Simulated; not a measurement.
# C, r2SCAN: a self-consistent calculation at fixed positions

Program: an electronic-structure code (development build), plane waves with its own PAW datasets. The system is an isolated atom, molecule or cluster in a periodic box.

## Input

Lengths are in Å, energies in eV and positions fractional. Keys for the starting density, mixing and convergence are left out.

```yaml
crystal:
  lattice:
    - [9.006146, 0.0, 0.0]
    - [0.0, 9.006146, 0.0]
    - [0.0, 0.0, 9.006146]
  atoms:
    - { symbol: C, position: [0.5, 0.5, 0.5], spin: 2.0 }
kpoints:
  mp_grid: { grid: [1, 1, 1], shift: [0.0, 0.0, 0.0] }
magnetization:
  spin_polarized: true
scf:
  occupations: { method: gaussian, width: 0.0228 }
hamiltonian:
  pseudopotentials: { kind: paw }
  xc: r2scan
basis:
  ecutwfc: 500
```

## Result

- Free energy: -244.0539 eV per cell, -244.0539 eV per atom (its zero depends on the PAW datasets)
- Energy extrapolated to zero smearing: -244.0539 eV per cell
- Valence electrons: 4
- k-points at the start of the run: 1 (the crystal's symmetry wasn't imposed)
- Spin: collinear
- Total spin moment of the cell: about 2.0 μB

Electrons near each atom are the smooth valence density's integral over a sphere (radii in Å: C 1.06). The spheres may overlap, only waves up to 11 Å⁻¹ are summed, and the values aren't ionic charges. The spin moments are the program's own, from other spheres that don't overlap.

| Atom | Electrons | Spin moment, μB |
|---|---|---|
| C 1 | 2.90 | 2.00 |

Long-wave Fourier components of the smooth valence density, as its integral over the cell times exp(-iG·r), in electrons:

| h k l | d, Å | Re | Im |
|---|---|---|---|
| 0 0 1 | 9.006 | -3.72 | 0.00 |
| 0 1 0 | 9.006 | -3.72 | 0.00 |
| 1 0 0 | 9.006 | -3.67 | 0.00 |
| 0 1 1 | 6.368 | 3.38 | 0.00 |
| 0 1 -1 | 6.368 | 3.55 | 0.00 |
| 1 0 1 | 6.368 | 3.42 | 0.00 |
| 1 0 -1 | 6.368 | 3.42 | 0.00 |
| 1 1 0 | 6.368 | 3.42 | 0.00 |
| 1 -1 0 | 6.368 | 3.42 | 0.00 |
| 1 1 1 | 5.200 | -3.12 | 0.00 |
| 1 1 -1 | 5.200 | -3.27 | 0.00 |
| 1 -1 1 | 5.200 | -3.27 | 0.00 |
| 1 -1 -1 | 5.200 | -3.12 | 0.00 |
| 0 0 2 | 4.503 | 3.02 | 0.00 |

This state isn't known to be the ground state.
